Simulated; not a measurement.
# Sb4As2Hf4, LDA with spin-orbit coupling: a self-consistent calculation at fixed positions

Program: an electronic-structure code (development build), plane waves with its own PAW datasets. The cell is a known structure type with other elements put in, at an estimated volume. It was generated, and needn't be a real material.

## Input

Lengths are in Å, energies in eV and positions fractional. Keys for the starting density, mixing and convergence are left out.

```yaml
crystal:
  lattice:
    - [0.0, 3.911442, 0.0]
    - [5.310432, -1.955721, 0.0]
    - [-0.046593, 1.955721, -11.160938]
  atoms:
    - { symbol: Sb, position: [0.9548, 0.7341, 0.8245] }
    - { symbol: Sb, position: [0.0452, 0.2659, 0.1755] }
    - { symbol: Sb, position: [0.8119, 0.2259, 0.6021] }
    - { symbol: Sb, position: [0.1881, 0.7741, 0.3979] }
    - { symbol: As, position: [0.3942, 0.7728, 0.9844] }
    - { symbol: As, position: [0.6058, 0.2272, 0.0156] }
    - { symbol: Hf, position: [0.2114, 0.1852, 0.7624] }
    - { symbol: Hf, position: [0.7886, 0.8148, 0.2376] }
    - { symbol: Hf, position: [0.5937, 0.779, 0.5916] }
    - { symbol: Hf, position: [0.4063, 0.221, 0.4084] }
kpoints:
  mp_grid: { grid: [5, 4, 2], shift: [0.0, 0.0, 0.0] }
magnetization:
  noncollinear: true
  spin_orbit: true
scf:
  occupations: { method: methfessel_paxton, width: 0.0725 }
hamiltonian:
  pseudopotentials: { kind: paw_fr }
  xc: lda
basis:
  ecutwfc: 420
```

## Result

- Free energy: -96874.1444 eV per cell, -9687.4144 eV per atom (its zero depends on the PAW datasets)
- Energy extrapolated to zero smearing: -96874.1442 eV per cell
- Valence electrons: 194
- k-points at the start of the run: 22
- Spin: spinor wavefunctions, with every site's spin moment under 0.01 μB

Electrons near each atom are the smooth valence density's integral over a sphere (radii in Å: Sb 1.40, As 1.40, Hf 1.40). The spheres may overlap, only waves up to 11 Å⁻¹ are summed, and the values aren't ionic charges.

| Atom | Electrons |
|---|---|
| Sb 1 | 13.36 |
| Sb 2 | 13.36 |
| Sb 3 | 13.72 |
| Sb 4 | 13.72 |
| As 5 | 14.03 |
| As 6 | 14.03 |
| Hf 7 | 24.15 |
| Hf 8 | 24.15 |
| Hf 9 | 24.12 |
| Hf 10 | 24.12 |

Long-wave Fourier components of the smooth valence density, as its integral over the cell times exp(-iG·r), in electrons:

| h k l | d, Å | Re | Im |
|---|---|---|---|
| 0 0 1 | 11.161 | -19.4 | 0.00 |
| 0 0 2 | 5.580 | -8.43 | 0.00 |
| 0 1 0 | 5.310 | 31.0 | 0.00 |
| 0 1 -1 | 4.803 | -12.8 | 0.00 |
| 0 1 1 | 4.787 | 1.34 | 0.00 |
| 0 1 -2 | 3.855 | -7.14 | 0.00 |
| 0 1 2 | 3.839 | -7.61 | 0.00 |
| 0 0 3 | 3.720 | 5.65 | 0.00 |
| 1 0 0 | 3.623 | -13.1 | 0.00 |
| 1 -1 1 | 3.623 | -13.1 | 0.00 |
| 1 0 1 | 3.621 | 23.5 | 0.00 |
| 1 -1 0 | 3.621 | 23.5 | 0.00 |
| 1 0 -1 | 3.294 | 1.87 | 0.00 |
| 1 -1 2 | 3.294 | 1.87 | 0.00 |

This state isn't known to be the ground state.
